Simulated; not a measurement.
# Dy4Ge8Ni4, r2SCAN: a self-consistent calculation at fixed positions

Program: an electronic-structure code (development build), plane waves with its own PAW datasets. The cell is strained, with displaced atoms. It was generated, and needn't be a real material.

## Input

Lengths are in Å, energies in eV and positions fractional. Keys for the starting density, mixing and convergence are left out.

```yaml
crystal:
  lattice:
    - [0.005387, 8.961032, 0.000602]
    - [4.21647, 0.002539, -0.001554]
    - [2.113856, 4.481251, -7.939398]
  atoms:
    - { symbol: Dy, position: [0.709464, 0.225476, 0.586806] }
    - { symbol: Dy, position: [0.27066, 0.791194, 0.422033] }
    - { symbol: Dy, position: [0.281638, 0.00072, 0.992698] }
    - { symbol: Dy, position: [0.711039, 0.990935, 0.996662] }
    - { symbol: Ge, position: [0.899481, 0.413834, 0.179844] }
    - { symbol: Ge, position: [0.077754, 0.538459, 0.839947] }
    - { symbol: Ge, position: [0.582708, 0.580141, 0.830173] }
    - { symbol: Ge, position: [0.434213, 0.40598, 0.148018] }
    - { symbol: Ge, position: [0.341858, 0.195239, 0.611751] }
    - { symbol: Ge, position: [0.024855, 0.196047, 0.611188] }
    - { symbol: Ge, position: [0.663951, 0.839052, 0.377908] }
    - { symbol: Ge, position: [0.975192, 0.797662, 0.378365] }
    - { symbol: Ni, position: [0.587984, 0.349734, 0.299983] }
    - { symbol: Ni, position: [0.118418, 0.373507, 0.299312] }
    - { symbol: Ni, position: [0.439203, 0.678002, 0.66713] }
    - { symbol: Ni, position: [0.892251, 0.662334, 0.709308] }
kpoints:
  mp_grid: { grid: [3, 5, 3], shift: [0.5, 0.0, 0.5] }
magnetization:
  spin_polarized: false
scf:
  occupations: { method: fermi_dirac }
  lower_state_search: standard
hamiltonian:
  pseudopotentials: { kind: paw }
  xc: r2scan
basis:
  ecutwfc: 500
```

## Result

- Free energy: -100267.9531 eV per cell, -6266.7471 eV per atom (its zero depends on the PAW datasets)
- Energy extrapolated to zero smearing: -100267.3165 eV per cell
- Valence electrons: 264
- k-points at the start of the run: 23
- Spin: not polarised

Electrons near each atom are the smooth valence density's integral over a sphere (radii in Å: Dy 1.40, Ge 1.40, Ni 1.38). The spheres may overlap, only waves up to 11 Å⁻¹ are summed, and the values aren't ionic charges.

| Atom | Electrons |
|---|---|
| Dy 1 | 17.94 |
| Dy 2 | 17.90 |
| Dy 3 | 17.78 |
| Dy 4 | 17.80 |
| Ge 5 | 12.83 |
| Ge 6 | 12.78 |
| Ge 7 | 13.30 |
| Ge 8 | 13.23 |
| Ge 9 | 13.04 |
| Ge 10 | 13.15 |
| Ge 11 | 13.11 |
| Ge 12 | 13.13 |
| Ni 13 | 17.88 |
| Ni 14 | 17.92 |
| Ni 15 | 17.85 |
| Ni 16 | 17.91 |

Long-wave Fourier components of the smooth valence density, as its integral over the cell times exp(-iG·r), in electrons:

| h k l | d, Å | Re | Im |
|---|---|---|---|
| 0 0 1 | 7.939 | -30.9 | -0.12 |
| 1 0 0 | 7.804 | -8.96 | 4.20 |
| 1 0 1 | 7.803 | -12.7 | 1.10 |
| 1 0 -1 | 4.557 | -2.50 | 3.16 |
| 1 0 2 | 4.557 | -6.32 | 0.36 |
| 2 0 1 | 4.481 | -31.0 | 6.43 |
| 0 1 1 | 4.076 | -18.5 | -0.50 |
| 0 1 0 | 4.074 | -21.1 | -0.88 |
| 0 0 2 | 3.970 | -17.2 | -1.17 |
| 2 0 0 | 3.902 | 2.39 | -7.77 |
| 2 0 2 | 3.902 | 4.54 | -5.16 |
| 1 1 1 | 3.817 | -2.32 | -3.69 |
| 1 -1 0 | 3.813 | -9.17 | -2.86 |
| 1 1 2 | 3.441 | -1.73 | -9.13 |

This state isn't known to be the ground state.
